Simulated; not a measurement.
# O2, a composed functional: a self-consistent calculation at fixed positions

Program: an electronic-structure code (development build), plane waves with its own PAW datasets. The system is an isolated atom, molecule or cluster in a periodic box.

## Input

Lengths are in Å, energies in eV and positions fractional. Keys for the starting density, mixing and convergence are left out.

```yaml
crystal:
  lattice:
    - [12.216548, 0.0, 0.0]
    - [0.0, 9.34917, 0.0]
    - [0.0, 0.0, 9.04223]
  atoms:
    - { symbol: O, position: [0.008391, 0.241754, 0.981128] }
    - { symbol: O, position: [0.889554, 0.265085, 0.909935] }
kpoints:
  mp_grid: { grid: [1, 1, 1], shift: [0.0, 0.0, 0.0] }
magnetization:
  spin_polarized: false
scf:
  occupations: { method: fermi_dirac }
  lower_state_search: "off"
hamiltonian:
  pseudopotentials: { kind: paw }
  xc: { exchange: { pbe: 0.11, rpbe: 0.89 }, correlation: lda }
basis:
  ecutwfc: 420
```

## Result

- Free energy: -1146.3550 eV per cell, -573.1775 eV per atom (its zero depends on the PAW datasets)
- Energy extrapolated to zero smearing: -1146.2164 eV per cell
- Valence electrons: 12
- k-points at the start of the run: 1
- Spin: not polarised

Electrons near each atom are the smooth valence density's integral over a sphere (radii in Å: O 0.95). The spheres may overlap, only waves up to 11 Å⁻¹ are summed, and the values aren't ionic charges.

| Atom | Electrons |
|---|---|
| O 1 | 5.17 |
| O 2 | 5.17 |

Long-wave Fourier components of the smooth valence density, as its integral over the cell times exp(-iG·r), in electrons:

| h k l | d, Å | Re | Im |
|---|---|---|---|
| 1 0 0 | 12.216 | 10.4 | 3.44 |
| 0 1 0 | 9.349 | -0.25 | -11.5 |
| 0 0 1 | 9.042 | 10.6 | 3.76 |
| 1 1 0 | 7.425 | 3.17 | -10.3 |
| 1 -1 0 | 7.425 | -3.41 | 9.58 |
| 1 0 1 | 7.268 | 7.34 | 5.73 |
| 1 0 -1 | 7.268 | 11.1 | -0.24 |
| 0 1 1 | 6.500 | 3.44 | -10.4 |
| 0 1 -1 | 6.500 | -3.76 | -9.87 |
| 2 0 0 | 6.108 | 6.45 | 4.82 |
| 1 1 1 | 5.738 | 5.60 | -7.50 |
| 1 1 -1 | 5.738 | -0.46 | -10.7 |
| 1 -1 1 | 5.738 | -5.36 | 6.57 |
| 1 -1 -1 | 5.738 | 0.00 | 10.5 |

This state isn't known to be the ground state.
